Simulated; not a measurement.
# TeAg2V3Se5, PBE: a self-consistent calculation at fixed positions

Program: an electronic-structure code (development build), plane waves with its own PAW datasets. The cell is a crystal's, with a point defect. It was generated, and needn't be a real material.

## Input

Lengths are in Å, energies in eV and positions fractional. Keys for the starting density, mixing and convergence are left out.

```yaml
crystal:
  lattice:
    - [2.65131, 4.72158, -0.037758]
    - [-2.912633, 4.872455, 0.093051]
    - [-0.189662, 0.046286, 8.454758]
  atoms:
    - { symbol: Te, position: [0.969745, 0.011523, 0.983894] }
    - { symbol: Ag, position: [0.350612, 0.337749, 0.998052] }
    - { symbol: Ag, position: [0.632491, 0.704329, 0.024214] }
    - { symbol: V, position: [0.319566, 0.67891, 0.503103] }
    - { symbol: V, position: [0.655971, 0.012389, 0.499353] }
    - { symbol: V, position: [0.032631, 0.302995, 0.501337] }
    - { symbol: Se, position: [0.660337, 0.690699, 0.282784] }
    - { symbol: Se, position: [0.705162, 0.599368, 0.672682] }
    - { symbol: Se, position: [0.35086, 0.330785, 0.300668] }
    - { symbol: Se, position: [0.028001, 0.991939, 0.329449] }
    - { symbol: Se, position: [0.959085, 0.013295, 0.669684] }
kpoints:
  mp_grid: { grid: [4, 4, 2], shift: [0.0, 0.0, 0.0] }
magnetization:
  spin_polarized: false
scf:
  occupations: { method: fermi_dirac }
  lower_state_search: "off"
hamiltonian:
  pseudopotentials: { kind: paw }
  xc: pbe
basis:
  ecutwfc: 420
```

## Result

- Free energy: -58244.3325 eV per cell, -5294.9393 eV per atom (its zero depends on the PAW datasets)
- Energy extrapolated to zero smearing: -58244.2288 eV per cell
- Valence electrons: 173
- k-points at the start of the run: 20
- Spin: not polarised

Electrons near each atom are the smooth valence density's integral over a sphere (radii in Å: Te 1.40, Ag 1.40, V 1.40, Se 1.40). The spheres may overlap, only waves up to 11 Å⁻¹ are summed, and the values aren't ionic charges.

| Atom | Electrons |
|---|---|
| Te 1 | 14.02 |
| Ag 2 | 17.92 |
| Ag 3 | 18.17 |
| V 4 | 12.52 |
| V 5 | 12.57 |
| V 6 | 12.52 |
| Se 7 | 15.31 |
| Se 8 | 15.25 |
| Se 9 | 15.23 |
| Se 10 | 15.45 |
| Se 11 | 15.50 |

Long-wave Fourier components of the smooth valence density, as its integral over the cell times exp(-iG·r), in electrons:

| h k l | d, Å | Re | Im |
|---|---|---|---|
| 0 0 1 | 8.448 | -15.6 | -16.6 |
| 0 1 0 | 4.922 | 6.84 | 7.78 |
| 1 1 0 | 4.792 | 6.68 | -7.83 |
| 1 0 0 | 4.696 | -0.46 | 12.8 |
| 0 1 1 | 4.338 | -9.35 | 2.46 |
| 0 0 2 | 4.224 | 28.4 | -0.17 |
| 1 1 1 | 4.185 | -2.61 | 17.3 |
| 0 1 -1 | 4.171 | -5.73 | -3.25 |
| 1 0 -1 | 4.165 | -1.02 | -14.5 |
| 1 1 -1 | 4.151 | -15.0 | -4.85 |
| 1 0 1 | 4.047 | -27.0 | 11.6 |
| 0 1 2 | 3.279 | 13.2 | -0.37 |
| 1 0 -2 | 3.195 | -22.9 | -10.7 |
| 1 1 2 | 3.183 | -14.3 | 9.83 |

This state isn't known to be the ground state.
